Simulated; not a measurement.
# Cd2Bi2La, PBE with spin-orbit coupling: a self-consistent calculation at fixed positions

Program: an electronic-structure code (development build), plane waves with its own PAW datasets. The cell is a known structure type with other elements put in, at an estimated volume. It was generated, and needn't be a real material.

## Input

Lengths are in Å, energies in eV and positions fractional. Keys for the starting density, mixing and convergence are left out.

```yaml
crystal:
  lattice:
    - [0.0, 4.814699, 0.0]
    - [4.814699, 0.0, 0.0]
    - [2.407349, 2.407349, -5.963725]
  atoms:
    - { symbol: Cd, position: [0.75, 0.25, 0.5] }
    - { symbol: Cd, position: [0.25, 0.75, 0.5] }
    - { symbol: Bi, position: [0.378, 0.378, 0.244] }
    - { symbol: Bi, position: [0.622, 0.622, 0.756] }
    - { symbol: La, position: [0.0, 0.0, 0.0] }
kpoints:
  mp_grid: { grid: [4, 4, 3], shift: [0.0, 0.0, 0.5] }
magnetization:
  noncollinear: true
  spin_orbit: true
scf:
  occupations: { method: cold, width: 0.0836 }
hamiltonian:
  pseudopotentials: { kind: paw_fr }
  xc: pbe
basis:
  ecutwfc: 420
```

## Result

- Free energy: -47646.5629 eV per cell, -9529.3126 eV per atom (its zero depends on the PAW datasets)
- Energy extrapolated to zero smearing: -47646.5633 eV per cell
- Valence electrons: 81
- k-points at the start of the run: 17
- Spin: spinor wavefunctions, with every site's spin moment under 0.01 μB

Electrons near each atom are the smooth valence density's integral over a sphere (radii in Å: Cd 1.40, Bi 1.40, La 1.40). The spheres may overlap, only waves up to 11 Å⁻¹ are summed, and the values aren't ionic charges.

| Atom | Electrons |
|---|---|
| Cd 1 | 18.86 |
| Cd 2 | 18.86 |
| Bi 3 | 13.08 |
| Bi 4 | 13.08 |
| La 5 | 8.13 |

Long-wave Fourier components of the smooth valence density, as its integral over the cell times exp(-iG·r), in electrons:

| h k l | d, Å | Re | Im |
|---|---|---|---|
| 0 0 1 | 5.964 | -26.6 | 0.00 |
| 0 1 0 | 4.465 | -9.25 | 0.00 |
| 0 1 1 | 4.465 | -9.26 | 0.00 |
| 1 0 0 | 4.465 | -9.25 | 0.00 |
| 1 0 1 | 4.465 | -9.26 | 0.00 |
| 1 -1 0 | 3.405 | -6.36 | 0.00 |
| 1 1 1 | 3.405 | -6.36 | 0.00 |
| 0 1 2 | 3.066 | 14.9 | 0.00 |
| 1 0 2 | 3.066 | 14.9 | 0.00 |
| 0 1 -1 | 3.066 | 14.9 | 0.00 |
| 1 0 -1 | 3.066 | 14.9 | 0.00 |
| 0 0 2 | 2.982 | 14.9 | 0.00 |
| 1 1 0 | 2.957 | 31.0 | 0.00 |
| 1 1 2 | 2.957 | 31.0 | 0.00 |

This state isn't known to be the ground state.
